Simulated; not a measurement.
# Si4Rh4Eu2, r2SCAN: a self-consistent calculation at fixed positions

Program: an electronic-structure code (development build), plane waves with its own PAW datasets. The cell is a known structure type with other elements put in, at an estimated volume. It was generated, and needn't be a real material.

## Input

Lengths are in Å, energies in eV and positions fractional. Keys for the starting density, mixing and convergence are left out.

```yaml
crystal:
  lattice:
    - [0.0, 4.959529, 3.192402]
    - [0.0, -4.959529, 3.192402]
    - [5.665, 0.0, -3.192402]
  atoms:
    - { symbol: Si, position: [0.699, 0.801, 0.25] }
    - { symbol: Si, position: [0.051, 0.449, 0.25] }
    - { symbol: Si, position: [0.301, 0.199, 0.75] }
    - { symbol: Si, position: [0.949, 0.551, 0.75] }
    - { symbol: Rh, position: [0.74475, 0.49475, 0.9895] }
    - { symbol: Rh, position: [0.00525, 0.75525, 0.5105] }
    - { symbol: Rh, position: [0.25525, 0.50525, 0.0105] }
    - { symbol: Rh, position: [0.99475, 0.24475, 0.4895] }
    - { symbol: Eu, position: [0.375, 0.125, 0.25] }
    - { symbol: Eu, position: [0.625, 0.875, 0.75] }
kpoints:
  mp_grid: { grid: [4, 4, 3], shift: [0.0, 0.0, 0.0] }
magnetization:
  spin_polarized: false
scf:
  occupations: { method: fermi_dirac }
  lower_state_search: standard
hamiltonian:
  pseudopotentials: { kind: paw }
  xc: r2scan
basis:
  ecutwfc: 500
```

## Result

- Free energy: -45771.8550 eV per cell, -4577.1855 eV per atom (its zero depends on the PAW datasets)
- Energy extrapolated to zero smearing: -45771.6715 eV per cell
- Valence electrons: 118
- k-points at the start of the run: 26 (the crystal's symmetry wasn't imposed)
- Spin: not polarised

Electrons near each atom are the smooth valence density's integral over a sphere (radii in Å: Si 1.40, Rh 1.40, Eu 1.40). The spheres may overlap, only waves up to 11 Å⁻¹ are summed, and the values aren't ionic charges.

| Atom | Electrons |
|---|---|
| Si 1 | 4.23 |
| Si 2 | 4.22 |
| Si 3 | 4.23 |
| Si 4 | 4.22 |
| Rh 5 | 16.87 |
| Rh 6 | 16.87 |
| Rh 7 | 16.87 |
| Rh 8 | 16.87 |
| Eu 9 | 14.65 |
| Eu 10 | 14.65 |

Long-wave Fourier components of the smooth valence density, as its integral over the cell times exp(-iG·r), in electrons:

| h k l | d, Å | Re | Im |
|---|---|---|---|
| 0 1 0 | 4.852 | -11.9 | 0.00 |
| 0 1 -1 | 4.852 | -11.9 | 0.00 |
| 1 0 0 | 4.852 | 11.9 | 0.00 |
| 1 0 -1 | 4.852 | -11.9 | 0.00 |
| 1 -1 1 | 3.732 | -15.1 | 0.00 |
| 1 -1 -1 | 3.732 | 15.1 | 0.00 |
| 0 1 1 | 3.089 | -36.6 | -0.01 |
| 0 1 -2 | 3.089 | -36.6 | 0.01 |
| 1 0 1 | 3.089 | -36.6 | -0.01 |
| 1 0 -2 | 3.089 | 36.6 | -0.01 |
| 1 -2 0 | 2.842 | -4.46 | 0.00 |
| 1 -2 1 | 2.842 | 4.47 | 0.00 |
| 2 -1 0 | 2.842 | 4.46 | 0.00 |
| 2 -1 -1 | 2.842 | 4.47 | 0.00 |

This state isn't known to be the ground state.
